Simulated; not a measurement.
# Os2P4, PBE: a self-consistent calculation at fixed positions

Program: an electronic-structure code (development build), plane waves with its own PAW datasets. The cell is strained, with displaced atoms. It was generated, and needn't be a real material.

## Input

Lengths are in Å, energies in eV and positions fractional. Keys for the starting density, mixing and convergence are left out.

```yaml
crystal:
  lattice:
    - [4.919283, -0.047088, 0.00281]
    - [-0.054398, 5.760733, 0.001914]
    - [0.001605, 0.000946, 2.905493]
  atoms:
    - { symbol: Os, position: [0.026443, 0.006864, 0.028171] }
    - { symbol: Os, position: [0.529867, 0.489174, 0.509749] }
    - { symbol: P, position: [0.152654, 0.402304, 0.999938] }
    - { symbol: P, position: [0.816089, 0.63575, 0.991414] }
    - { symbol: P, position: [0.682183, 0.147418, 0.477366] }
    - { symbol: P, position: [0.298137, 0.898603, 0.505515] }
kpoints:
  mp_grid: { grid: [4, 3, 6], shift: [0.5, 0.0, 0.0] }
magnetization:
  spin_polarized: false
scf:
  occupations: { method: fermi_dirac }
  lower_state_search: "off"
hamiltonian:
  pseudopotentials: { kind: paw }
  xc: pbe
basis:
  ecutwfc: 420
```

## Result

- Free energy: -25791.8841 eV per cell, -4298.6473 eV per atom (its zero depends on the PAW datasets)
- Energy extrapolated to zero smearing: -25791.8805 eV per cell
- Valence electrons: 52
- k-points at the start of the run: 36
- Spin: not polarised

Electrons near each atom are the smooth valence density's integral over a sphere (radii in Å: Os 1.40, P 1.39). The spheres may overlap, only waves up to 11 Å⁻¹ are summed, and the values aren't ionic charges.

| Atom | Electrons |
|---|---|
| Os 1 | 15.92 |
| Os 2 | 15.74 |
| P 3 | 5.13 |
| P 4 | 5.67 |
| P 5 | 5.37 |
| P 6 | 5.82 |

Long-wave Fourier components of the smooth valence density, as the integral over the cell of the density times exp(-iG·r), in electrons:

| h k l | d, Å | Re | Im |
|---|---|---|---|
| 0 1 0 | 5.760 | -0.21 | -1.60 |
| 1 0 0 | 4.919 | 0.92 | 0.43 |
| 1 -1 0 | 3.776 | 18.1 | -5.01 |
| 1 1 0 | 3.706 | 18.8 | -3.73 |
| 0 0 1 | 2.905 | -0.12 | -1.13 |
| 0 2 0 | 2.880 | 17.6 | 0.41 |
| 0 1 1 | 2.595 | 11.6 | -1.31 |
| 0 1 -1 | 2.593 | 12.0 | 2.66 |
| 1 -2 0 | 2.506 | -3.05 | 0.48 |
| 1 0 1 | 2.503 | 16.2 | -4.16 |
| 1 0 -1 | 2.500 | 16.5 | -0.77 |
| 1 2 0 | 2.465 | 3.39 | -2.07 |
| 2 0 0 | 2.459 | 10.8 | -5.45 |
| 1 -1 1 | 2.303 | 1.86 | 0.59 |

This state isn't known to be the ground state.
